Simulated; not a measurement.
# K2In2Si2O8, r2SCAN: a self-consistent calculation at fixed positions

Program: an electronic-structure code (development build), plane waves with its own PAW datasets. The cell is a known structure type with other elements put in, at an estimated volume. It was generated, and needn't be a real material.

## Input

Lengths are in Å, energies in eV and positions fractional. Keys for the starting density, mixing and convergence are left out.

```yaml
crystal:
  lattice:
    - [5.332804, 0.0, 0.0]
    - [-2.666402, 4.618347, 0.0]
    - [0.0, 0.0, 8.982381]
  atoms:
    - { symbol: K, position: [0.0, 0.0, 0.2435] }
    - { symbol: K, position: [0.0, 0.0, 0.7435] }
    - { symbol: In, position: [0.33333, 0.66667, 0.0486] }
    - { symbol: In, position: [0.66666, 0.33333, 0.5486] }
    - { symbol: Si, position: [0.33333, 0.66667, 0.43] }
    - { symbol: Si, position: [0.66666, 0.33333, 0.93] }
    - { symbol: O, position: [0.3831, 0.9864, 0.4895] }
    - { symbol: O, position: [0.3967, 0.3831, 0.9895] }
    - { symbol: O, position: [0.0136, 0.3967, 0.4895] }
    - { symbol: O, position: [0.6169, 0.0136, 0.9895] }
    - { symbol: O, position: [0.6033, 0.6169, 0.4895] }
    - { symbol: O, position: [0.9864, 0.6033, 0.9895] }
    - { symbol: O, position: [0.33333, 0.66667, 0.25] }
    - { symbol: O, position: [0.66666, 0.33333, 0.75] }
kpoints:
  mp_grid: { grid: [4, 4, 2], shift: [0.0, 0.0, 0.5] }
magnetization:
  spin_polarized: false
scf:
  occupations: { method: fermi_dirac }
  lower_state_search: "off"
hamiltonian:
  pseudopotentials: { kind: paw }
  xc: r2scan
basis:
  ecutwfc: 500
```

## Result

- Free energy: -20141.2338 eV per cell, -1438.6596 eV per atom (its zero depends on the PAW datasets)
- Energy extrapolated to zero smearing: -20141.2338 eV per cell
- Valence electrons: 100
- k-points at the start of the run: 4
- Spin: not polarised

Electrons near each atom are the smooth valence density's integral over a sphere (radii in Å: K 1.40, In 1.40, Si 1.40, O 0.95). The spheres may overlap, only waves up to 11 Å⁻¹ are summed, and the values aren't ionic charges.

| Atom | Electrons |
|---|---|
| K 1 | 7.80 |
| K 2 | 7.80 |
| In 3 | 13.50 |
| In 4 | 13.50 |
| Si 5 | 6.69 |
| Si 6 | 6.69 |
| O 7 | 5.96 |
| O 8 | 5.96 |
| O 9 | 5.96 |
| O 10 | 5.96 |
| O 11 | 5.96 |
| O 12 | 5.96 |
| O 13 | 6.00 |
| O 14 | 6.00 |

Long-wave Fourier components of the smooth valence density, as its integral over the cell times exp(-iG·r), in electrons:

| h k l | d, Å | Re | Im |
|---|---|---|---|
| 0 1 0 | 4.618 | -9.87 | 0.00 |
| 1 0 0 | 4.618 | -9.87 | 0.00 |
| 1 -1 0 | 4.618 | -9.87 | 0.00 |
| 0 0 2 | 4.491 | 26.8 | -4.83 |
| 0 1 1 | 4.107 | 15.5 | 11.0 |
| 0 1 -1 | 4.107 | -15.5 | 11.0 |
| 1 0 1 | 4.107 | -15.5 | -11.0 |
| 1 0 -1 | 4.107 | 15.5 | -11.0 |
| 1 -1 1 | 4.107 | 15.5 | 11.0 |
| 1 -1 -1 | 4.107 | -15.5 | 11.0 |
| 0 1 2 | 3.220 | -18.1 | 2.19 |
| 0 1 -2 | 3.220 | -18.1 | -2.19 |
| 1 0 2 | 3.220 | -18.1 | 2.19 |
| 1 0 -2 | 3.220 | -18.1 | -2.19 |

This state isn't known to be the ground state.
